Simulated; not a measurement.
# NaSe, r2SCAN: a self-consistent calculation at fixed positions

Program: an electronic-structure code (development build), plane waves with its own PAW datasets. The cell is a crystal's, with a point defect. It was generated, and needn't be a real material.

## Input

Lengths are in Å, energies in eV and positions fractional. Keys for the starting density, mixing and convergence are left out.

```yaml
crystal:
  lattice:
    - [-0.091355, 2.728857, 2.55797]
    - [2.578011, -0.047848, 2.514464]
    - [2.550136, 2.657475, -0.019973]
  atoms:
    - { symbol: Na, position: [0.03798, 0.951295, 0.005487] }
    - { symbol: Se, position: [0.543302, 0.434258, 0.487434] }
kpoints:
  mp_grid: { grid: [6, 6, 6], shift: [0.5, 0.0, 0.0] }
magnetization:
  spin_polarized: false
scf:
  occupations: { method: fermi_dirac, width: 0.022 }
  lower_state_search: "off"
hamiltonian:
  pseudopotentials: { kind: paw }
  xc: r2scan
basis:
  ecutwfc: 500
```

## Result

- Free energy: -6967.1010 eV per cell, -3483.5505 eV per atom (its zero depends on the PAW datasets)
- Energy extrapolated to zero smearing: -6967.0992 eV per cell
- Valence electrons: 25
- k-points at the start of the run: 108
- Spin: not polarised

Electrons near each atom are the smooth valence density's integral over a sphere (radii in Å: Na 1.40, Se 1.40). The spheres may overlap, only waves up to 11 Å⁻¹ are summed, and the values aren't ionic charges.

| Atom | Electrons |
|---|---|
| Na 1 | 8.72 |
| Se 2 | 15.01 |

Long-wave Fourier components of the smooth valence density, as its integral over the cell times exp(-iG·r), in electrons:

| h k l | d, Å | Re | Im |
|---|---|---|---|
| 1 0 0 | 3.105 | -4.16 | 1.40 |
| 0 1 0 | 3.035 | -3.68 | -2.40 |
| 0 0 1 | 2.999 | -4.21 | -1.09 |
| 1 1 1 | 2.966 | -3.94 | -2.15 |
| 1 0 1 | 2.715 | 16.1 | -3.66 |
| 0 1 1 | 2.607 | 14.7 | 6.34 |
| 1 1 0 | 2.546 | 15.7 | 1.77 |
| 1 -1 0 | 1.924 | 10.2 | -7.39 |
| 2 1 1 | 1.865 | 12.1 | -1.40 |
| 0 1 -1 | 1.849 | 11.5 | 4.02 |
| 1 0 -1 | 1.844 | 11.6 | -3.46 |
| 1 1 2 | 1.840 | 11.8 | 2.10 |
| 1 2 1 | 1.800 | 10.2 | 5.75 |
| 2 0 1 | 1.649 | -1.69 | 0.61 |

This state isn't known to be the ground state.
